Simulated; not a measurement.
# RhHf, PBE: a self-consistent calculation at fixed positions

Program: an electronic-structure code (development build), plane waves with its own PAW datasets. The cell is a known structure type with other elements put in, at an estimated volume. It was generated, and needn't be a real material.

## Input

Lengths are in Å, energies in eV and positions fractional. Keys for the starting density, mixing and convergence are left out.

```yaml
crystal:
  lattice:
    - [3.054147, 0.0, 0.0]
    - [0.0, 3.054147, 0.0]
    - [0.0, 0.0, 3.054147]
  atoms:
    - { symbol: Rh, position: [0.0, 0.0, 0.0] }
    - { symbol: Hf, position: [0.5, 0.5, 0.5] }
kpoints:
  mp_grid: { grid: [6, 6, 6], shift: [0.0, 0.0, 0.0] }
magnetization:
  spin_polarized: false
scf:
  occupations: { method: fermi_dirac }
  lower_state_search: "off"
hamiltonian:
  pseudopotentials: { kind: paw }
  xc: pbe
basis:
  ecutwfc: 420
```

## Result

- Free energy: -22124.9411 eV per cell, -11062.4706 eV per atom (its zero depends on the PAW datasets)
- Energy extrapolated to zero smearing: -22124.9155 eV per cell
- Valence electrons: 43
- k-points at the start of the run: 20
- Spin: not polarised

Electrons near each atom are the smooth valence density's integral over a sphere (radii in Å: Rh 1.40, Hf 1.40). The spheres may overlap, only waves up to 11 Å⁻¹ are summed, and the values aren't ionic charges.

| Atom | Electrons |
|---|---|
| Rh 1 | 16.89 |
| Hf 2 | 24.59 |

Long-wave Fourier components of the smooth valence density, as its integral over the cell times exp(-iG·r), in electrons:

| h k l | d, Å | Re | Im |
|---|---|---|---|
| 0 0 1 | 3.054 | -6.73 | 0.00 |
| 0 1 0 | 3.054 | -6.73 | 0.00 |
| 1 0 0 | 3.054 | -6.73 | 0.00 |
| 0 1 1 | 2.160 | 20.7 | 0.00 |
| 0 1 -1 | 2.160 | 20.7 | 0.00 |
| 1 0 1 | 2.160 | 20.7 | 0.00 |
| 1 0 -1 | 2.160 | 20.7 | 0.00 |
| 1 1 0 | 2.160 | 20.7 | 0.00 |
| 1 -1 0 | 2.160 | 20.7 | 0.00 |
| 1 1 1 | 1.763 | -5.00 | 0.00 |
| 1 1 -1 | 1.763 | -5.00 | 0.00 |
| 1 -1 1 | 1.763 | -5.00 | 0.00 |
| 1 -1 -1 | 1.763 | -5.00 | 0.00 |
| 0 0 2 | 1.527 | 12.0 | 0.00 |

This state isn't known to be the ground state.
